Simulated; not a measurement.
# Yb2Se2, PBE +U: a self-consistent calculation at fixed positions

Program: an electronic-structure code (development build), plane waves with its own PAW datasets. The cell matches entry 9008774 of the Crystallography Open Database, at 0.964 times its volume per atom.

## Input

Lengths are in Å, energies in eV and positions fractional. Keys for the starting density, mixing and convergence are left out.

```yaml
crystal:
  lattice:
    - [2.89827962, 2.89827962, 5.79655925]
    - [-2.89827962, 2.89827962, 0.0]
    - [2.89827962, 2.89827962, 0.0]
  atoms:
    - { symbol: Yb, position: [0.0, 0.0, 0.0] }
    - { symbol: Yb, position: [0.5, 0.5, 0.0] }
    - { symbol: Se, position: [0.0, 0.5, 0.5] }
    - { symbol: Se, position: [0.5, 0.0, 0.5] }
kpoints:
  mp_grid: { grid: [3, 5, 5], shift: [0.5, 0.5, 0.5] }
magnetization:
  spin_polarized: true
scf:
  occupations: { method: fermi_dirac }
hamiltonian:
  pseudopotentials: { kind: paw }
  xc: pbe
  hubbard:
    projectors: all-electron-ortho-atomic
    sites: [{ species: Yb, l: f, u_eff: 2.35 }]
basis:
  ecutwfc: 420
```

## Result

- Free energy: -38535.5508 eV per cell, -9633.8877 eV per atom (its zero depends on the PAW datasets)
- Energy extrapolated to zero smearing: -38535.5317 eV per cell
- Valence electrons: 80
- k-points at the start of the run: 24
- Spin: collinear, with every site's spin moment under 0.01 μB

Electrons near each atom are the smooth valence density's integral over a sphere (radii in Å: Yb 1.40, Se 1.40). The spheres may overlap, only waves up to 11 Å⁻¹ are summed, and the values aren't ionic charges.

| Atom | Electrons |
|---|---|
| Yb 1 | 22.08 |
| Yb 2 | 22.08 |
| Se 3 | 15.17 |
| Se 4 | 15.17 |

Long-wave Fourier components of the smooth valence density, as its integral over the cell times exp(-iG·r), in electrons:

| h k l | d, Å | Re | Im |
|---|---|---|---|
| 0 0 1 | 3.347 | 11.6 | 0.00 |
| 1 1 0 | 3.347 | 11.6 | 0.00 |
| 1 -1 0 | 3.347 | 11.6 | 0.00 |
| 2 0 1 | 3.347 | 11.6 | 0.00 |
| 2 0 0 | 2.898 | 53.7 | 0.00 |
| 1 1 1 | 2.898 | 53.8 | 0.00 |
| 1 -1 1 | 2.898 | 53.8 | 0.00 |
| 1 1 -1 | 2.049 | 40.4 | 0.00 |
| 1 -1 -1 | 2.049 | 40.4 | 0.00 |
| 3 1 1 | 2.049 | 40.4 | 0.00 |
| 3 -1 1 | 2.049 | 40.4 | 0.00 |
| 0 2 0 | 2.049 | 40.4 | 0.00 |
| 2 0 2 | 2.049 | 40.4 | 0.00 |
| 2 0 -1 | 1.748 | 7.02 | 0.00 |

This state isn't known to be the ground state.
